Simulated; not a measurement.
# LaLiDy3, PBE: a self-consistent calculation at fixed positions

Program: an electronic-structure code (development build), plane waves with its own PAW datasets. The cell is a known structure type with other elements put in, at an estimated volume. It was generated, and needn't be a real material.

## Input

Lengths are in Å, energies in eV and positions fractional. Keys for the starting density, mixing and convergence are left out.

```yaml
crystal:
  lattice:
    - [0.0, 4.81132716, 0.0]
    - [4.81132716, 0.0, 0.0]
    - [2.40566358, 2.40566358, -5.4948979]
  atoms:
    - { symbol: La, position: [0.0, 0.0, 0.0], spin: 0.0 }
    - { symbol: Li, position: [0.6636, 0.6636, 0.6728], spin: 0.0 }
    - { symbol: Dy, position: [0.43307, 0.43307, 0.13386], spin: 5.0 }
    - { symbol: Dy, position: [0.75686, 0.25686, 0.48628], spin: 5.0 }
    - { symbol: Dy, position: [0.25686, 0.75686, 0.48628], spin: 5.0 }
kpoints:
  mp_grid: { grid: [4, 4, 4], shift: [0.0, 0.0, 0.0] }
magnetization:
  spin_polarized: true
scf:
  occupations: { method: fermi_dirac }
hamiltonian:
  pseudopotentials: { kind: paw }
  xc: pbe
basis:
  ecutwfc: 420
```

## Result

- Free energy: -38268.6954 eV per cell, -7653.7391 eV per atom (its zero depends on the PAW datasets)
- Energy extrapolated to zero smearing: -38268.4529 eV per cell
- Valence electrons: 74
- k-points at the start of the run: 36 (the crystal's symmetry wasn't imposed)
- Spin: collinear
- Total spin moment of the cell: about 14.6 μB

Electrons near each atom are the smooth valence density's integral over a sphere (radii in Å: La 1.40, Li 1.40, Dy 1.40). The spheres may overlap, only waves up to 11 Å⁻¹ are summed, and the values aren't ionic charges. The spin moments are the program's own, from other spheres that don't overlap.

| Atom | Electrons | Spin moment, μB |
|---|---|---|
| La 1 | 8.28 | 0.03 |
| Li 2 | 3.20 | 0.02 |
| Dy 3 | 18.05 | 4.65 |
| Dy 4 | 18.00 | 4.68 |
| Dy 5 | 18.00 | 4.67 |

Long-wave Fourier components of the smooth valence density, as its integral over the cell times exp(-iG·r), in electrons:

| h k l | d, Å | Re | Im |
|---|---|---|---|
| 0 0 1 | 5.495 | -15.8 | -13.4 |
| 0 1 0 | 4.407 | -8.86 | -4.41 |
| 0 1 1 | 4.407 | -8.86 | 4.41 |
| 1 0 0 | 4.407 | -8.86 | -4.41 |
| 1 0 1 | 4.407 | -8.86 | 4.41 |
| 1 1 1 | 3.402 | -6.79 | 0.00 |
| 1 -1 0 | 3.402 | -6.79 | 0.00 |
| 0 1 2 | 2.915 | 1.78 | 11.6 |
| 0 1 -1 | 2.915 | 1.78 | -11.6 |
| 1 0 2 | 2.915 | 1.78 | 11.6 |
| 1 0 -1 | 2.915 | 1.78 | -11.6 |
| 1 1 0 | 2.893 | 35.3 | 5.44 |
| 1 1 2 | 2.893 | 35.3 | -5.44 |
| 1 -1 1 | 2.893 | 35.3 | -5.45 |

This state isn't known to be the ground state. An open f shell has many self-consistent states, and a run often ends in a higher one.
